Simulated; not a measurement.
# Ru2F6Ni, PBE +U: a self-consistent calculation at fixed positions

Program: an electronic-structure code (development build), plane waves with its own PAW datasets. The cell is a crystal's, with a point defect. It was generated, and needn't be a real material.

## Input

Lengths are in Å, energies in eV and positions fractional. Keys for the starting density, mixing and convergence are left out.

```yaml
crystal:
  lattice:
    - [0.004345, -2.884961, 4.185705]
    - [2.309912, -1.637274, -4.16215]
    - [3.280012, 1.690108, 4.203851]
  atoms:
    - { symbol: Ru, position: [0.998009, 0.992546, 0.983171] }
    - { symbol: Ru, position: [0.498324, 0.490518, 0.495184] }
    - { symbol: F, position: [0.409396, 0.912664, 0.744582] }
    - { symbol: F, position: [0.112799, 0.247325, 0.742017] }
    - { symbol: F, position: [0.730581, 0.598638, 0.762843] }
    - { symbol: F, position: [0.592017, 0.090284, 0.255184] }
    - { symbol: F, position: [0.892602, 0.746198, 0.252543] }
    - { symbol: F, position: [0.255023, 0.41637, 0.252775] }
    - { symbol: Ni, position: [0.741041, 0.139928, 0.554579] }
kpoints:
  mp_grid: { grid: [4, 4, 4], shift: [0.5, 0.0, 0.0] }
magnetization:
  spin_polarized: true
scf:
  occupations: { method: fermi_dirac }
hamiltonian:
  pseudopotentials: { kind: paw }
  xc: pbe
  hubbard:
    projectors: all-electron-ortho-atomic
    sites:
      - { species: Ni, l: d, u_eff: 6.43 }
      - { species: Ru, l: d, u_eff: 3.81 }
basis:
  ecutwfc: 420
```

## Result

- Free energy: -22435.2862 eV per cell, -2492.8096 eV per atom (its zero depends on the PAW datasets)
- Energy extrapolated to zero smearing: -22435.2861 eV per cell
- Valence electrons: 92
- k-points at the start of the run: 32
- Spin: collinear
- Total spin moment of the cell: about 2.0 μB

Electrons near each atom are the smooth valence density's integral over a sphere (radii in Å: Ru 1.40, F 0.96, Ni 1.38). The spheres may overlap, only waves up to 11 Å⁻¹ are summed, and the values aren't ionic charges. The spin moments are the program's own, from other spheres that don't overlap.

| Atom | Electrons | Spin moment, μB |
|---|---|---|
| Ru 1 | 15.32 | 0.02 |
| Ru 2 | 15.47 | 0.01 |
| F 3 | 6.88 | 0.04 |
| F 4 | 6.78 | 0.01 |
| F 5 | 6.79 | 0.02 |
| F 6 | 6.77 | 0.04 |
| F 7 | 6.75 | 0.02 |
| F 8 | 6.71 | 0.01 |
| Ni 9 | 17.90 | 1.59 |

Long-wave Fourier components of the smooth valence density, as its integral over the cell times exp(-iG·r), in electrons:

| h k l | d, Å | Re | Im |
|---|---|---|---|
| 0 0 1 | 4.780 | -15.2 | 6.03 |
| 1 0 0 | 4.226 | -2.63 | 14.9 |
| 1 -1 1 | 4.182 | 9.25 | -10.7 |
| 0 1 0 | 4.178 | 9.59 | -11.3 |
| 1 0 1 | 3.750 | 20.5 | -12.2 |
| 1 -1 0 | 3.738 | 13.7 | 8.03 |
| 0 1 -1 | 3.738 | 10.1 | 7.00 |
| 1 0 -1 | 2.790 | 21.1 | -11.7 |
| 1 -1 2 | 2.770 | 13.1 | 14.2 |
| 0 1 1 | 2.768 | 12.0 | 15.2 |
| 2 -1 1 | 2.542 | 11.9 | 7.63 |
| 1 1 0 | 2.540 | 10.2 | 9.48 |
| 1 -2 1 | 2.517 | 14.1 | -1.83 |
| 0 1 -2 | 2.401 | 12.1 | -3.02 |

This state isn't known to be the ground state.
